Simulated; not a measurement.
# BiN2Th2, HSE06 with spin-orbit coupling: a self-consistent calculation at fixed positions

Program: an electronic-structure code (development build), plane waves with its own PAW datasets. The cell is strained, with displaced atoms. It was generated, and needn't be a real material.

## Input

Lengths are in Å, energies in eV and positions fractional. Keys for the starting density, mixing and convergence are left out.

```yaml
crystal:
  lattice:
    - [0.002244, 4.155434, 0.002061]
    - [4.159235, 0.002244, -0.000131]
    - [2.080959, 2.075395, -6.94899]
  atoms:
    - { symbol: Bi, position: [0.985489, 0.002444, 0.980961] }
    - { symbol: "N", position: [0.257, 0.835487, 0.527354] }
    - { symbol: "N", position: [0.740624, 0.220251, 0.49997] }
    - { symbol: Th, position: [0.353268, 0.34468, 0.304605] }
    - { symbol: Th, position: [0.621686, 0.620067, 0.68833] }
kpoints:
  mp_grid: { grid: [3, 3, 2], shift: [0, 0, 0] }
magnetization:
  noncollinear: true
  spin_orbit: true
scf:
  occupations: { method: fermi_dirac, width: 0.028 }
hamiltonian:
  pseudopotentials: { kind: paw_fr }
  xc: hse06
basis:
  ecutwfc: 420
```

## Result

The hybrid ran on the mesh above. Its free energy and density were then corrected to a 5×5×3 mesh, by adding the change that a PBE run showed between the two meshes.

- Free energy: -39722.4628 eV per cell, -7944.4926 eV per atom (its zero depends on the PAW datasets)
- Valence electrons: 49
- k-points at the start of the run: 10
- Spin: spinor wavefunctions, with every site's spin moment under 0.01 μB

Electrons near each atom are the smooth valence density's integral over a sphere (radii in Å: Bi 1.40, N 1.02, Th 1.40). The spheres may overlap, only waves up to 11 Å⁻¹ are summed, and the values aren't ionic charges.

| Atom | Electrons |
|---|---|
| Bi 1 | 12.96 |
| N 2 | 4.90 |
| N 3 | 4.84 |
| Th 4 | 8.47 |
| Th 5 | 8.54 |

Long-wave Fourier components of the smooth valence density, as the integral over the cell of the density times exp(-iG·r), in electrons:

| h k l | d, Å | Re | Im |
|---|---|---|---|
| 0 0 1 | 6.950 | -3.27 | 2.27 |
| 0 1 1 | 3.985 | 1.03 | 1.20 |
| 0 1 0 | 3.985 | 5.51 | -1.53 |
| 1 0 0 | 3.982 | 1.89 | 0.35 |
| 1 0 1 | 3.980 | 5.79 | 1.47 |
| 0 0 2 | 3.475 | 9.28 | 0.51 |
| 0 1 2 | 3.095 | 19.4 | 1.81 |
| 1 0 -1 | 3.095 | 15.5 | 0.20 |
| 0 1 -1 | 3.095 | 13.8 | -0.21 |
| 1 0 2 | 3.092 | 14.1 | 3.88 |
| 1 1 1 | 2.941 | 8.64 | 4.60 |
| 1 -1 0 | 2.938 | 8.46 | -0.63 |
| 1 1 0 | 2.709 | 11.9 | -0.67 |
| 1 1 2 | 2.708 | 8.35 | -0.46 |

This state isn't known to be the ground state.
